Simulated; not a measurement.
# Sn2Er2Pd4, PBE: a self-consistent calculation at fixed positions

Program: an electronic-structure code (development build), plane waves with its own PAW datasets. The cell is a known structure type with other elements put in, then strained and with its atoms displaced. It was generated, and needn't be a real material.

## Input

Lengths are in Å, energies in eV and positions fractional. Keys for the starting density, mixing and convergence are left out.

```yaml
crystal:
  lattice:
    - [2.229337, 3.868668, 0.004193]
    - [-2.233528, 3.871088, 0.003192]
    - [0.001988, 0.008473, 8.862593]
  atoms:
    - { symbol: Sn, position: [0.001873, 0.987044, 0.999063] }
    - { symbol: Sn, position: [0.02934, 0.947832, 0.513363] }
    - { symbol: Er, position: [0.319767, 0.354343, 0.26073] }
    - { symbol: Er, position: [0.659509, 0.694066, 0.767499] }
    - { symbol: Pd, position: [0.331216, 0.295227, 0.590617] }
    - { symbol: Pd, position: [0.698886, 0.675095, 0.093827] }
    - { symbol: Pd, position: [0.278758, 0.361747, 0.917935] }
    - { symbol: Pd, position: [0.66184, 0.676072, 0.403435] }
kpoints:
  mp_grid: { grid: [5, 5, 2], shift: [0.0, 0.5, 0.0] }
magnetization:
  spin_polarized: false
scf:
  occupations: { method: fermi_dirac }
  lower_state_search: "off"
hamiltonian:
  pseudopotentials: { kind: paw }
  xc: pbe
basis:
  ecutwfc: 420
```

## Result

- Free energy: -64117.1803 eV per cell, -8014.6475 eV per atom (its zero depends on the PAW datasets)
- Energy extrapolated to zero smearing: -64116.5734 eV per cell
- Valence electrons: 144
- k-points at the start of the run: 26
- Spin: not polarised

Electrons near each atom are the smooth valence density's integral over a sphere (radii in Å: Sn 1.40, Er 1.40, Pd 1.40). The spheres may overlap, only waves up to 11 Å⁻¹ are summed, and the values aren't ionic charges.

| Atom | Electrons |
|---|---|
| Sn 1 | 12.52 |
| Sn 2 | 12.46 |
| Er 3 | 20.09 |
| Er 4 | 20.10 |
| Pd 5 | 17.47 |
| Pd 6 | 17.52 |
| Pd 7 | 17.54 |
| Pd 8 | 17.46 |

Long-wave Fourier components of the smooth valence density, as the integral over the cell of the density times exp(-iG·r), in electrons:

| h k l | d, Å | Re | Im |
|---|---|---|---|
| 0 0 1 | 8.863 | 1.56 | -0.52 |
| 0 0 2 | 4.431 | 10.5 | 4.07 |
| 1 1 0 | 3.870 | -33.6 | 2.59 |
| 0 1 0 | 3.868 | -22.0 | 7.28 |
| 1 0 0 | 3.864 | -17.4 | -3.75 |
| 1 1 1 | 3.549 | 3.20 | -2.19 |
| 0 1 1 | 3.546 | -6.83 | 7.81 |
| 0 1 -1 | 3.544 | -0.88 | -3.28 |
| 1 1 -1 | 3.544 | -7.17 | 0.81 |
| 1 0 1 | 3.544 | 3.34 | 4.31 |
| 1 0 -1 | 3.541 | 7.25 | 2.99 |
| 0 0 3 | 2.954 | 0.92 | 3.12 |
| 1 1 2 | 2.918 | 20.8 | 0.49 |
| 0 1 2 | 2.915 | 16.2 | -7.15 |

This state isn't known to be the ground state. Spin polarisation was switched off, and a magnetic state may lie much lower.
